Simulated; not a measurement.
# Mg4Si4Ce2, PBE +U: a self-consistent calculation at fixed positions

Program: an electronic-structure code (development build), plane waves with its own PAW datasets. The cell is strained, with displaced atoms. It was generated, and needn't be a real material.

## Input

Lengths are in Å, energies in eV and positions fractional. Keys for the starting density, mixing and convergence are left out.

```yaml
crystal:
  lattice:
    - [8.713117, -0.091987, -0.058306]
    - [-0.045993, 4.247349, -0.011186]
    - [-0.039545, -0.015173, 5.760653]
  atoms:
    - { symbol: Mg, position: [0.957116, 0.565299, 0.54901], spin: 0.0 }
    - { symbol: Mg, position: [0.500062, 0.564175, 0.514393], spin: 0.0 }
    - { symbol: Mg, position: [0.231855, 0.02194, 0.471016], spin: 0.0 }
    - { symbol: Mg, position: [0.763304, 0.03181, 0.543146], spin: 0.0 }
    - { symbol: Si, position: [0.307287, 0.525092, 0.254436], spin: 0.0 }
    - { symbol: Si, position: [0.737115, 0.539144, 0.195636], spin: 0.0 }
    - { symbol: Si, position: [0.282296, 0.484169, 0.782825], spin: 0.0 }
    - { symbol: Si, position: [0.751038, 0.524734, 0.75264], spin: 0.0 }
    - { symbol: Ce, position: [0.010623, 0.972168, 0.022713], spin: 1.0 }
    - { symbol: Ce, position: [0.522341, 0.025165, 0.971609], spin: 1.0 }
kpoints:
  mp_grid: { grid: [2, 4, 3], shift: [0.5, 0.0, 0.0] }
magnetization:
  spin_polarized: true
scf:
  occupations: { method: gaussian, width: 0.145 }
hamiltonian:
  pseudopotentials: { kind: paw }
  xc: pbe
  hubbard:
    projectors: all-electron-ortho-atomic
    sites: [{ species: Ce, l: f, u_eff: 4.37 }]
basis:
  ecutwfc: 420
```

## Result

- Free energy: -23388.9304 eV per cell, -2338.8930 eV per atom (its zero depends on the PAW datasets)
- Energy extrapolated to zero smearing: -23388.9084 eV per cell
- Valence electrons: 80
- k-points at the start of the run: 12
- Spin: collinear
- Total spin moment of the cell: about 2.1 μB

Electrons near each atom are the smooth valence density's integral over a sphere (radii in Å: Mg 1.40, Si 1.40, Ce 1.40). The spheres may overlap, only waves up to 11 Å⁻¹ are summed, and the values aren't ionic charges. The spin moments are the program's own, from other spheres that don't overlap.

| Atom | Electrons | Spin moment, μB |
|---|---|---|
| Mg 1 | 9.29 | 0.00 |
| Mg 2 | 9.37 | 0.00 |
| Mg 3 | 9.11 | 0.00 |
| Mg 4 | 9.27 | 0.00 |
| Si 5 | 3.35 | 0.00 |
| Si 6 | 3.24 | -0.01 |
| Si 7 | 3.22 | -0.01 |
| Si 8 | 3.64 | 0.00 |
| Ce 9 | 9.25 | 1.01 |
| Ce 10 | 9.33 | 0.99 |

Long-wave Fourier components of the smooth valence density, as its integral over the cell times exp(-iG·r), in electrons:

| h k l | d, Å | Re | Im |
|---|---|---|---|
| 1 0 0 | 8.711 | -0.62 | 3.60 |
| 0 0 1 | 5.760 | -15.3 | 4.68 |
| 1 0 -1 | 4.835 | 3.81 | -0.79 |
| 1 0 1 | 4.775 | -5.93 | -1.19 |
| 2 0 0 | 4.356 | 5.11 | 2.85 |
| 0 1 0 | 4.247 | 6.54 | 4.86 |
| 1 -1 0 | 3.850 | 3.85 | -3.37 |
| 1 1 0 | 3.785 | 2.21 | 0.08 |
| 2 0 -1 | 3.497 | 12.5 | -7.39 |
| 2 0 1 | 3.452 | 9.29 | -3.77 |
| 0 1 -1 | 3.427 | 9.27 | -1.17 |
| 0 1 1 | 3.409 | 8.90 | -5.16 |
| 1 -1 -1 | 3.202 | -0.23 | 3.30 |
| 1 -1 1 | 3.199 | -4.24 | -3.34 |

This state isn't known to be the ground state. An open f shell has many self-consistent states, and a run often ends in a higher one.
